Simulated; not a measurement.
# Br4H8Rh2, a composed functional: a self-consistent calculation at fixed positions

Program: an electronic-structure code (development build), plane waves with its own PAW datasets. The cell is a known structure type with other elements put in, at an estimated volume. It was generated, and needn't be a real material.

## Input

Lengths are in Å, energies in eV and positions fractional. Keys for the starting density, mixing and convergence are left out.

```yaml
crystal:
  lattice:
    - [0.0, 3.87041133, 0.0]
    - [3.87041133, 0.0, 0.0]
    - [3.87041133, 3.87041133, -13.21332668]
  atoms:
    - { symbol: Br, position: [0.358, 0.358, 0.142] }
    - { symbol: Br, position: [0.358, 0.358, 0.642] }
    - { symbol: Br, position: [0.642, 0.642, 0.358] }
    - { symbol: Br, position: [0.642, 0.642, 0.858] }
    - { symbol: H, position: [0.5, 0.0, 0.0] }
    - { symbol: H, position: [0.5, 0.0, 0.5] }
    - { symbol: H, position: [0.0, 0.5, 0.0] }
    - { symbol: H, position: [0.0, 0.5, 0.5] }
    - { symbol: Rh, position: [0.0, 0.0, 0.0], spin: 1.0 }
    - { symbol: Rh, position: [0.0, 0.0, 0.5], spin: 1.0 }
    - { symbol: H, position: [0.137, 0.137, 0.363] }
    - { symbol: H, position: [0.137, 0.137, 0.863] }
    - { symbol: H, position: [0.863, 0.863, 0.137] }
    - { symbol: H, position: [0.863, 0.863, 0.637] }
kpoints:
  mp_grid: { grid: [5, 5, 2], shift: [0.0, 0.0, 0.5] }
magnetization:
  spin_polarized: true
scf:
  occupations: { method: cold, width: 0.1092 }
hamiltonian:
  pseudopotentials: { kind: paw }
  xc:
    exchange: { pbe: { weight: 1.0, kappa: 0.836, mu: 0.2053 } }
    correlation: { pbesol: 1.0 }
basis:
  ecutwfc: 420
```

## Result

- Free energy: -24050.6351 eV per cell, -1717.9025 eV per atom (its zero depends on the PAW datasets)
- Energy extrapolated to zero smearing: -24050.6369 eV per cell
- Valence electrons: 70
- k-points at the start of the run: 15
- Spin: collinear
- Total spin moment of the cell: about 1.9 μB

Electrons near each atom are the smooth valence density's integral over a sphere (radii in Å: Br 1.40, H 0.66, Rh 1.40). The spheres may overlap, only waves up to 11 Å⁻¹ are summed, and the values aren't ionic charges. The spin moments are the program's own, from other spheres that don't overlap.

| Atom | Electrons | Spin moment, μB |
|---|---|---|
| Br 1 | 5.81 | 0.23 |
| Br 2 | 5.81 | 0.23 |
| Br 3 | 5.81 | 0.23 |
| Br 4 | 5.81 | 0.23 |
| H 5 | 0.56 | 0.06 |
| H 6 | 0.56 | 0.06 |
| H 7 | 0.56 | 0.06 |
| H 8 | 0.56 | 0.06 |
| Rh 9 | 16.07 | 0.13 |
| Rh 10 | 16.07 | 0.13 |
| H 11 | 0.51 | 0.00 |
| H 12 | 0.51 | 0.00 |
| H 13 | 0.51 | 0.00 |
| H 14 | 0.51 | 0.00 |

Long-wave Fourier components of the smooth valence density, as its integral over the cell times exp(-iG·r), in electrons:

| h k l | d, Å | Re | Im |
|---|---|---|---|
| 0 0 2 | 6.607 | 28.6 | 0.00 |
| 0 1 0 | 3.714 | 16.8 | 0.00 |
| 0 1 2 | 3.714 | 16.8 | 0.00 |
| 1 0 0 | 3.714 | 16.8 | 0.00 |
| 1 0 2 | 3.714 | 16.8 | 0.00 |
| 0 0 4 | 3.303 | 11.1 | 0.00 |
| 0 1 4 | 2.907 | 28.2 | 0.00 |
| 0 1 -2 | 2.907 | 28.2 | 0.00 |
| 1 0 4 | 2.907 | 28.2 | 0.00 |
| 1 0 -2 | 2.907 | 28.2 | 0.00 |
| 1 1 2 | 2.737 | 28.8 | 0.00 |
| 1 -1 0 | 2.737 | 28.8 | 0.00 |
| 1 1 0 | 2.528 | 14.3 | 0.00 |
| 1 1 4 | 2.528 | 14.3 | 0.00 |

This state isn't known to be the ground state.
